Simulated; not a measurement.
# Se2Lu2F2, a composed functional: a self-consistent calculation at fixed positions

Program: an electronic-structure code (development build), plane waves with its own PAW datasets. The cell is a known structure type with other elements put in, then strained and with its atoms displaced. It was generated, and needn't be a real material.

## Input

Lengths are in Å, energies in eV and positions fractional. Keys for the starting density, mixing and convergence are left out.

```yaml
crystal:
  lattice:
    - [4.096857, -0.022795, 0.015755]
    - [-2.06817, 3.613975, -0.039838]
    - [-2.022466, 1.136029, 8.554146]
  atoms:
    - { symbol: Se, position: [0.423593, 0.640348, 0.181679] }
    - { symbol: Se, position: [0.557564, 0.373192, 0.822997] }
    - { symbol: Lu, position: [0.44376, 0.488263, 0.495806] }
    - { symbol: F, position: [0.157798, 0.82176, 0.493442] }
    - { symbol: F, position: [0.84328, 0.156294, 0.494482] }
    - { symbol: Lu, position: [0.998179, 0.993879, 0.991709] }
kpoints:
  mp_grid: { grid: [4, 3, 1], shift: [0, 0, 0] }
magnetization:
  spin_polarized: false
scf:
  occupations: { method: gaussian, width: 0.0211 }
hamiltonian:
  pseudopotentials: { kind: paw }
  xc:
    exchange: hjs_pbesol
    correlation: pbesol
    exx: { coeff: 0.233, omega: 0.262 }
basis:
  ecutwfc: 420
```

## Result

The hybrid ran on the mesh above. Its free energy and density were then corrected to a 5×5×2 mesh, by adding the change that a PBEsol run showed between the two meshes.

- Free energy: -41772.0439 eV per cell, -6962.0073 eV per atom (its zero depends on the PAW datasets)
- Valence electrons: 96
- k-points at the start of the run: 7
- Spin: not polarised

Electrons near each atom are the smooth valence density's integral over a sphere (radii in Å: Se 1.40, Lu 1.40, F 0.96). The spheres may overlap, only waves up to 11 Å⁻¹ are summed, and the values aren't ionic charges.

| Atom | Electrons |
|---|---|
| Se 1 | 15.16 |
| Se 2 | 15.22 |
| Lu 3 | 22.77 |
| F 4 | 6.75 |
| F 5 | 6.76 |
| Lu 6 | 22.77 |

Long-wave Fourier components of the smooth valence density, as its integral over the cell times exp(-iG·r), in electrons:

| h k l | d, Å | Re | Im |
|---|---|---|---|
| 0 0 1 | 8.572 | -0.58 | -0.14 |
| 0 0 2 | 4.286 | 36.0 | 4.58 |
| 0 1 0 | 3.576 | -10.2 | 0.45 |
| 1 -1 -1 | 3.536 | -11.5 | -8.81 |
| 1 0 0 | 3.510 | -14.2 | -7.56 |
| 1 -1 0 | 3.461 | 38.1 | 5.72 |
| 0 1 1 | 3.453 | 40.0 | 2.35 |
| 1 0 -1 | 3.419 | 28.6 | 5.39 |
| 0 1 -1 | 3.166 | 7.88 | 1.02 |
| 1 -1 -2 | 3.106 | 8.60 | -0.33 |
| 1 0 1 | 3.101 | 10.4 | 6.62 |
| 1 -1 1 | 2.958 | 27.1 | -3.00 |
| 0 1 2 | 2.926 | 26.7 | -0.50 |
| 1 0 -2 | 2.921 | 25.7 | -5.33 |

This state isn't known to be the ground state.
